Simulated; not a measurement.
# O12Ba4Y2Ru2, PBE: a self-consistent calculation at fixed positions

Program: an electronic-structure code (development build), plane waves with its own PAW datasets. The cell is a slab in vacuum. It was generated, and needn't be a real material.

## Input

Lengths are in Å, energies in eV and positions fractional. Keys for the starting density, mixing and convergence are left out.

```yaml
crystal:
  lattice:
    - [5.712073, 0.0, 0.0]
    - [2.985486, -4.986819, 0.0]
    - [0.0, 0.0, 25.44043025]
  atoms:
    - { symbol: O, position: [0.488278, 0.453826, 0.42612458] }
    - { symbol: O, position: [0.821598, 0.790085, 0.61494862] }
    - { symbol: O, position: [0.315734, 0.776037, 0.33984483] }
    - { symbol: O, position: [0.653713, 0.124389, 0.53195442] }
    - { symbol: O, position: [0.797975, 0.770914, 0.33938614] }
    - { symbol: O, position: [0.135839, 0.109612, 0.52888017] }
    - { symbol: O, position: [0.938916, 0.476613, 0.42889389] }
    - { symbol: O, position: [0.323056, 0.789043, 0.61513932] }
    - { symbol: O, position: [0.786913, 0.303413, 0.34071496] }
    - { symbol: O, position: [0.136464, 0.637673, 0.52442643] }
    - { symbol: O, position: [0.495878, 0.902633, 0.42820242] }
    - { symbol: O, position: [0.836677, 0.276437, 0.61350041] }
    - { symbol: Ba, position: [0.293502, 0.288848, 0.33411294] }
    - { symbol: Ba, position: [0.649039, 0.630909, 0.52642353] }
    - { symbol: Ba, position: [0.983949, 0.945942, 0.42769907] }
    - { symbol: Ba, position: [0.344163, 0.256944, 0.61738809] }
    - { symbol: "Y", position: [0.301994, 0.28318, 0.47649094] }
    - { symbol: "Y", position: [0.652916, 0.610333, 0.66588706] }
    - { symbol: Ru, position: [0.628564, 0.623663, 0.38618865] }
    - { symbol: Ru, position: [0.994792, 0.936183, 0.56876629] }
kpoints:
  mp_grid: { grid: [4, 4, 1], shift: [0.5, 0.5, 0.0] }
magnetization:
  spin_polarized: false
scf:
  occupations: { method: fermi_dirac }
hamiltonian:
  pseudopotentials: { kind: paw }
  xc: pbe
basis:
  ecutwfc: 420
efield:
  axis: 3
  dipole_correction: true
```

## Result

- Free energy: -50073.0304 eV per cell, -2503.6515 eV per atom (its zero depends on the PAW datasets)
- Energy extrapolated to zero smearing: -50072.7938 eV per cell
- Valence electrons: 166
- k-points at the start of the run: 8
- Spin: not polarised

Electrons near each atom are the smooth valence density's integral over a sphere (radii in Å: O 0.95, Ba 1.40, Y 1.40, Ru 1.40). The spheres may overlap, only waves up to 11 Å⁻¹ are summed, and the values aren't ionic charges.

| Atom | Electrons |
|---|---|
| O 1 | 5.76 |
| O 2 | 5.68 |
| O 3 | 5.55 |
| O 4 | 5.71 |
| O 5 | 5.53 |
| O 6 | 5.75 |
| O 7 | 5.77 |
| O 8 | 5.70 |
| O 9 | 5.55 |
| O 10 | 5.75 |
| O 11 | 5.83 |
| O 12 | 5.67 |
| Ba 13 | 7.33 |
| Ba 14 | 7.43 |
| Ba 15 | 7.41 |
| Ba 16 | 7.41 |
| Y 17 | 9.35 |
| Y 18 | 9.18 |
| Ru 19 | 16.56 |
| Ru 20 | 16.10 |

Long-wave Fourier components of the smooth valence density, as its integral over the cell times exp(-iG·r), in electrons:

| h k l | d, Å | Re | Im |
|---|---|---|---|
| 0 0 1 | 25.440 | -130 | -8.62 |
| 0 0 2 | 12.720 | 50.3 | 6.97 |
| 0 0 3 | 8.480 | 17.8 | 4.66 |
| 0 0 4 | 6.360 | -38.9 | -15.2 |
| 0 0 5 | 5.088 | 21.5 | 14.5 |
| 1 1 0 | 5.012 | 4.45 | -13.8 |
| 0 1 0 | 4.987 | -5.04 | 14.1 |
| 1 1 1 | 4.917 | -8.85 | 12.2 |
| 1 1 -1 | 4.917 | -0.27 | 2.05 |
| 1 0 0 | 4.901 | -3.77 | 11.1 |
| 0 1 1 | 4.894 | 0.46 | -0.55 |
| 0 1 -1 | 4.894 | 0.60 | -18.2 |
| 1 0 1 | 4.812 | -0.27 | 1.71 |
| 1 0 -1 | 4.812 | 0.09 | -13.8 |

This state isn't known to be the ground state.
